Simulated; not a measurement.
# Tl4Se4, r2SCAN: a self-consistent calculation at fixed positions

Program: an electronic-structure code (development build), plane waves with its own PAW datasets. The cell matches entry 1523293 of the Crystallography Open Database, at 0.996 times its volume per atom.

## Input

Lengths are in Å, energies in eV and positions fractional. Keys for the starting density, mixing and convergence are left out.

```yaml
crystal:
  lattice:
    - [-4.004501, 4.004501, 3.480721]
    - [4.004501, -4.004501, 3.480721]
    - [4.004501, 4.004501, -3.480721]
  atoms:
    - { symbol: Tl, position: [0.25, 0.25, 0.0] }
    - { symbol: Tl, position: [0.75, 0.75, 0.0] }
    - { symbol: Tl, position: [0.75, 0.25, 0.5] }
    - { symbol: Tl, position: [0.25, 0.75, 0.5] }
    - { symbol: Se, position: [0.6784, 0.1784, 0.8568] }
    - { symbol: Se, position: [0.1784, 0.3216, 0.5] }
    - { symbol: Se, position: [0.3216, 0.8216, 0.1432] }
    - { symbol: Se, position: [0.8216, 0.6784, 0.5] }
kpoints:
  mp_grid: { grid: [4, 4, 3], shift: [0.0, 0.0, 0.0] }
magnetization:
  spin_polarized: false
scf:
  occupations: { method: fermi_dirac }
  lower_state_search: "off"
hamiltonian:
  pseudopotentials: { kind: paw }
  xc: r2scan
basis:
  ecutwfc: 500
```

## Result

- Free energy: -67749.7980 eV per cell, -8468.7248 eV per atom (its zero depends on the PAW datasets)
- Energy extrapolated to zero smearing: -67749.7963 eV per cell
- Valence electrons: 116
- k-points at the start of the run: 17
- Spin: not polarised

Electrons near each atom are the smooth valence density's integral over a sphere (radii in Å: Tl 1.40, Se 1.40). The spheres may overlap, only waves up to 11 Å⁻¹ are summed, and the values aren't ionic charges.

| Atom | Electrons |
|---|---|
| Tl 1 | 11.16 |
| Tl 2 | 11.16 |
| Tl 3 | 11.31 |
| Tl 4 | 11.31 |
| Se 5 | 14.97 |
| Se 6 | 14.97 |
| Se 7 | 14.97 |
| Se 8 | 14.97 |

Long-wave Fourier components of the smooth valence density, as its integral over the cell times exp(-iG·r), in electrons:

| h k l | d, Å | Re | Im |
|---|---|---|---|
| 0 0 1 | 5.663 | -10.7 | 0.00 |
| 1 -1 0 | 5.663 | -10.7 | 0.00 |
| 1 -1 1 | 4.005 | 3.74 | 0.00 |
| 1 -1 -1 | 4.005 | 3.74 | 0.00 |
| 1 1 -1 | 3.481 | 16.1 | 0.00 |
| 0 1 1 | 3.185 | 32.0 | 0.00 |
| 0 1 -2 | 3.185 | -32.0 | 0.00 |
| 1 0 1 | 3.185 | -32.0 | 0.00 |
| 1 0 -2 | 3.185 | 32.0 | 0.00 |
| 1 -2 0 | 3.185 | -32.0 | 0.00 |
| 1 -2 1 | 3.185 | 32.0 | 0.00 |
| 2 -1 0 | 3.185 | 32.0 | 0.00 |
| 2 -1 -1 | 3.185 | -32.0 | 0.00 |
| 0 2 -1 | 2.965 | -8.24 | 0.00 |

This state isn't known to be the ground state.
